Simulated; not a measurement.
# Lu2Br4, HSE06: a self-consistent calculation at fixed positions

Program: an electronic-structure code (development build), plane waves with its own PAW datasets. The cell is a known structure type with other elements put in, then strained and with its atoms displaced. It was generated, and needn't be a real material.

## Input

Lengths are in Å, energies in eV and positions fractional. Keys for the starting density, mixing and convergence are left out.

```yaml
crystal:
  lattice:
    - [6.69287, 0.071291, -0.043503]
    - [0.074516, 7.053207, 0.105719]
    - [-0.028674, 0.066666, 4.344304]
  atoms:
    - { symbol: Lu, position: [0.989964, 0.99962, 0.960869] }
    - { symbol: Lu, position: [0.508159, 0.51967, 0.494817] }
    - { symbol: Br, position: [0.257007, 0.333694, 0.977969] }
    - { symbol: Br, position: [0.736027, 0.661682, 0.987513] }
    - { symbol: Br, position: [0.761104, 0.168289, 0.492023] }
    - { symbol: Br, position: [0.226146, 0.844448, 0.473337] }
kpoints:
  mp_grid: { grid: [2, 2, 3], shift: [0, 0, 0] }
magnetization:
  spin_polarized: false
scf:
  occupations: { method: fermi_dirac, width: 0.1497 }
hamiltonian:
  pseudopotentials: { kind: paw }
  xc: hse06
basis:
  ecutwfc: 420
```

## Result

The hybrid ran on the mesh above. Its free energy and density were then corrected to a 3×3×4 mesh, by adding the change that a PBE run showed between the two meshes.

- Free energy: -40612.1744 eV per cell, -6768.6957 eV per atom (its zero depends on the PAW datasets)
- Valence electrons: 78
- k-points at the start of the run: 8
- Spin: not polarised

Electrons near each atom are the smooth valence density's integral over a sphere (radii in Å: Lu 1.40, Br 1.40). The spheres may overlap, only waves up to 11 Å⁻¹ are summed, and the values aren't ionic charges.

| Atom | Electrons |
|---|---|
| Lu 1 | 22.72 |
| Lu 2 | 22.70 |
| Br 3 | 6.09 |
| Br 4 | 6.14 |
| Br 5 | 6.14 |
| Br 6 | 6.13 |

Long-wave Fourier components of the smooth valence density, as its integral over the cell times exp(-iG·r), in electrons:

| h k l | d, Å | Re | Im |
|---|---|---|---|
| 0 1 0 | 7.050 | 0.30 | 2.49 |
| 1 0 0 | 6.691 | 0.50 | 2.58 |
| 1 1 0 | 4.906 | 42.3 | -2.57 |
| 1 -1 0 | 4.802 | 42.6 | 2.22 |
| 0 0 1 | 4.343 | -0.56 | 4.29 |
| 0 1 1 | 3.749 | 29.9 | 2.21 |
| 1 0 -1 | 3.666 | 36.2 | -4.97 |
| 0 1 -1 | 3.648 | 28.4 | -6.46 |
| 1 0 1 | 3.620 | 35.1 | 5.10 |
| 0 2 0 | 3.525 | 30.0 | -4.32 |
| 2 0 0 | 3.346 | 22.6 | -0.43 |
| 1 -1 -1 | 3.271 | 11.1 | -4.79 |
| 1 1 1 | 3.270 | -12.2 | 6.63 |
| 1 1 -1 | 3.234 | -10.7 | 1.45 |

This state isn't known to be the ground state.
